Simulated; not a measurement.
# Zn, a composed functional: a self-consistent calculation at fixed positions

Program: an electronic-structure code (development build), plane waves with its own PAW datasets. The cell is a known structure type with other elements put in, at an estimated volume. It was generated, and needn't be a real material.

## Input

Lengths are in Å, energies in eV and positions fractional. Keys for the starting density, mixing and convergence are left out.

```yaml
crystal:
  lattice:
    - [0.0, 1.978152, 1.978152]
    - [1.978152, 0.0, 1.978152]
    - [1.978152, 1.978152, 0.0]
  atoms:
    - { symbol: Zn, position: [0.0, 0.0, 0.0] }
kpoints:
  mp_grid: { grid: [8, 8, 8], shift: [0.0, 0.0, 0.0] }
magnetization:
  spin_polarized: false
scf:
  occupations: { method: fermi_dirac }
  lower_state_search: "off"
hamiltonian:
  pseudopotentials: { kind: paw }
  xc: { exchange: r2scan, correlation: pbesol }
basis:
  ecutwfc: 500
```

## Result

- Free energy: -3330.5134 eV per cell, -3330.5134 eV per atom (its zero depends on the PAW datasets)
- Energy extrapolated to zero smearing: -3330.5047 eV per cell
- Valence electrons: 12
- k-points at the start of the run: 29
- Spin: not polarised

Electrons near each atom are the smooth valence density's integral over a sphere (radii in Å: Zn 1.40). The spheres may overlap, only waves up to 11 Å⁻¹ are summed, and the values aren't ionic charges.

| Atom | Electrons |
|---|---|
| Zn 1 | 11.17 |

Long-wave Fourier components of the smooth valence density, as its integral over the cell times exp(-iG·r), in electrons:

| h k l | d, Å | Re | Im |
|---|---|---|---|
| 0 1 0 | 2.284 | 7.07 | 0.00 |
| 1 0 0 | 2.284 | 7.07 | 0.00 |
| 0 0 1 | 2.284 | 7.07 | 0.00 |
| 1 1 1 | 2.284 | 7.07 | 0.00 |
| 1 1 0 | 1.978 | 6.32 | 0.00 |
| 0 1 1 | 1.978 | 6.32 | 0.00 |
| 1 0 1 | 1.978 | 6.32 | 0.00 |
| 1 -1 0 | 1.399 | 4.51 | 0.00 |
| 0 1 -1 | 1.399 | 4.51 | 0.00 |
| 1 0 -1 | 1.399 | 4.51 | 0.00 |
| 1 1 2 | 1.399 | 4.51 | 0.00 |
| 1 2 1 | 1.399 | 4.51 | 0.00 |
| 2 1 1 | 1.399 | 4.51 | 0.00 |
| 0 2 1 | 1.193 | 3.62 | 0.00 |

This state isn't known to be the ground state.
